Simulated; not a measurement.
# Ni2SrSb2, PBEsol +U with spin-orbit coupling: a self-consistent calculation at fixed positions

Program: an electronic-structure code (development build), plane waves with its own PAW datasets. The cell matches entry 1538260 of the Crystallography Open Database, at 0.964 times its volume per atom.

## Input

Lengths are in Å, energies in eV and positions fractional. Keys for the starting density, mixing and convergence are left out.

```yaml
crystal:
  lattice:
    - [-2.18294653, 2.18294653, 5.2741371]
    - [2.18294653, -2.18294653, 5.2741371]
    - [2.18294653, 2.18294653, -5.2741371]
  atoms:
    - { symbol: Ni, position: [0.75, 0.25, 0.5], spin: 2, spin_axis: [0.3572, 0.3572, -0.86302] }
    - { symbol: Ni, position: [0.25, 0.75, 0.5], spin: 2, spin_axis: [0.3572, 0.3572, -0.86302] }
    - { symbol: Sr, position: [0.0, 0.0, 0.0] }
    - { symbol: Sb, position: [0.375, 0.375, 0.0] }
    - { symbol: Sb, position: [0.625, 0.625, 0.0] }
kpoints:
  mp_grid: { grid: [5, 5, 6], shift: [0.0, 0.0, 0.0] }
magnetization:
  noncollinear: true
  spin_orbit: true
scf:
  occupations: { method: cold, width: 0.2042 }
hamiltonian:
  pseudopotentials: { kind: paw_fr }
  xc: pbesol
  hubbard:
    projectors: all-electron-ortho-atomic
    sites: [{ species: Ni, l: d, u_eff: 1.21 }]
basis:
  ecutwfc: 420
```

## Result

- Free energy: -27925.5727 eV per cell, -5585.1145 eV per atom (its zero depends on the PAW datasets)
- Energy extrapolated to zero smearing: -27925.5774 eV per cell
- Valence electrons: 76
- k-points at the start of the run: 48
- Spin: spinor wavefunctions, with every site's spin moment under 0.01 μB

Electrons near each atom are the smooth valence density's integral over a sphere (radii in Å: Ni 1.38, Sr 1.40, Sb 1.40). The spheres may overlap, only waves up to 11 Å⁻¹ are summed, and the values aren't ionic charges.

| Atom | Electrons |
|---|---|
| Ni 1 | 17.71 |
| Ni 2 | 17.71 |
| Sr 3 | 8.09 |
| Sb 4 | 13.38 |
| Sb 5 | 13.38 |

Eigenvalues of the Hubbard occupation matrices (spin and orbital together):

- Ni 1 3d: 0.89 0.89 0.89 0.89 0.90 0.90 0.93 0.93 0.93 0.93
- Ni 2 3d: 0.89 0.89 0.89 0.89 0.90 0.90 0.93 0.93 0.93 0.93

Long-wave Fourier components of the smooth valence density, as the integral over the cell of the density times exp(-iG·r), in electrons:

| h k l | d, Å | Re | Im |
|---|---|---|---|
| 1 1 -1 | 5.274 | -25.3 | 0.00 |
| 0 1 0 | 4.034 | -9.20 | 0.00 |
| 0 1 -1 | 4.034 | -9.20 | 0.00 |
| 1 0 0 | 4.034 | -9.20 | 0.00 |
| 1 0 -1 | 4.034 | -9.20 | 0.00 |
| 0 0 1 | 3.087 | -4.81 | 0.00 |
| 1 -1 0 | 3.087 | -4.80 | 0.00 |
| 1 2 -2 | 2.738 | 15.7 | 0.00 |
| 1 2 -1 | 2.738 | 15.7 | 0.00 |
| 2 1 -2 | 2.738 | 15.7 | 0.00 |
| 2 1 -1 | 2.738 | 15.7 | 0.00 |
| 0 2 -1 | 2.664 | 29.6 | 0.00 |
| 1 1 0 | 2.664 | 29.6 | 0.00 |
| 1 1 -2 | 2.664 | 29.6 | 0.00 |

This state isn't known to be the ground state.
